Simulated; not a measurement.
# InRu2Sc4, r2SCAN: a self-consistent calculation at fixed positions

Program: an electronic-structure code (development build), plane waves with its own PAW datasets. The cell is a crystal's, with a point defect. It was generated, and needn't be a real material.

## Input

Lengths are in Å, energies in eV and positions fractional. Keys for the starting density, mixing and convergence are left out.

```yaml
crystal:
  lattice:
    - [6.437968, -0.090137, 0.022453]
    - [-0.045068, 3.303085, 0.081964]
    - [3.242955, 0.129948, 7.124447]
  atoms:
    - { symbol: In, position: [0.255384, 0.991509, 0.488879] }
    - { symbol: Ru, position: [0.004136, 0.021391, 0.993975] }
    - { symbol: Ru, position: [0.496294, 0.977839, 0.001359] }
    - { symbol: Sc, position: [0.147622, 0.505449, 0.213565] }
    - { symbol: Sc, position: [0.64318, 0.515093, 0.212847] }
    - { symbol: Sc, position: [0.363456, 0.507179, 0.779439] }
    - { symbol: Sc, position: [0.846905, 0.504418, 0.783999] }
kpoints:
  mp_grid: { grid: [3, 6, 3], shift: [0.0, 0.5, 0.5] }
magnetization:
  spin_polarized: false
scf:
  occupations: { method: fermi_dirac }
  lower_state_search: "off"
hamiltonian:
  pseudopotentials: { kind: paw }
  xc: r2scan
basis:
  ecutwfc: 500
```

## Result

- Free energy: -25959.0311 eV per cell, -3708.4330 eV per atom (its zero depends on the PAW datasets)
- Energy extrapolated to zero smearing: -25958.9749 eV per cell
- Valence electrons: 89
- k-points at the start of the run: 27
- Spin: not polarised

Electrons near each atom are the smooth valence density's integral over a sphere (radii in Å: In 1.40, Ru 1.40, Sc 1.40). The spheres may overlap, only waves up to 11 Å⁻¹ are summed, and the values aren't ionic charges.

| Atom | Electrons |
|---|---|
| In 1 | 11.64 |
| Ru 2 | 15.18 |
| Ru 3 | 15.25 |
| Sc 4 | 9.63 |
| Sc 5 | 9.61 |
| Sc 6 | 9.59 |
| Sc 7 | 9.59 |

Long-wave Fourier components of the smooth valence density, as its integral over the cell times exp(-iG·r), in electrons:

| h k l | d, Å | Re | Im |
|---|---|---|---|
| 0 0 1 | 7.106 | 26.0 | -0.26 |
| 1 0 1 | 5.880 | -1.15 | 10.8 |
| 1 0 0 | 5.846 | -1.33 | -11.3 |
| 1 0 2 | 3.830 | 1.24 | -8.68 |
| 1 0 -1 | 3.801 | 1.44 | 8.72 |
| 0 0 2 | 3.553 | 4.91 | 1.05 |
| 0 1 0 | 3.299 | 2.25 | 1.88 |
| 2 0 1 | 3.218 | 2.13 | -0.06 |
| 0 1 1 | 3.051 | 6.49 | -0.41 |
| 2 0 2 | 2.940 | 7.17 | -0.12 |
| 0 1 -1 | 2.937 | 5.40 | 0.28 |
| 1 -1 0 | 2.931 | 0.19 | -5.00 |
| 2 0 0 | 2.923 | 5.33 | 0.41 |
| 1 -1 1 | 2.883 | 0.82 | 9.59 |

This state isn't known to be the ground state.
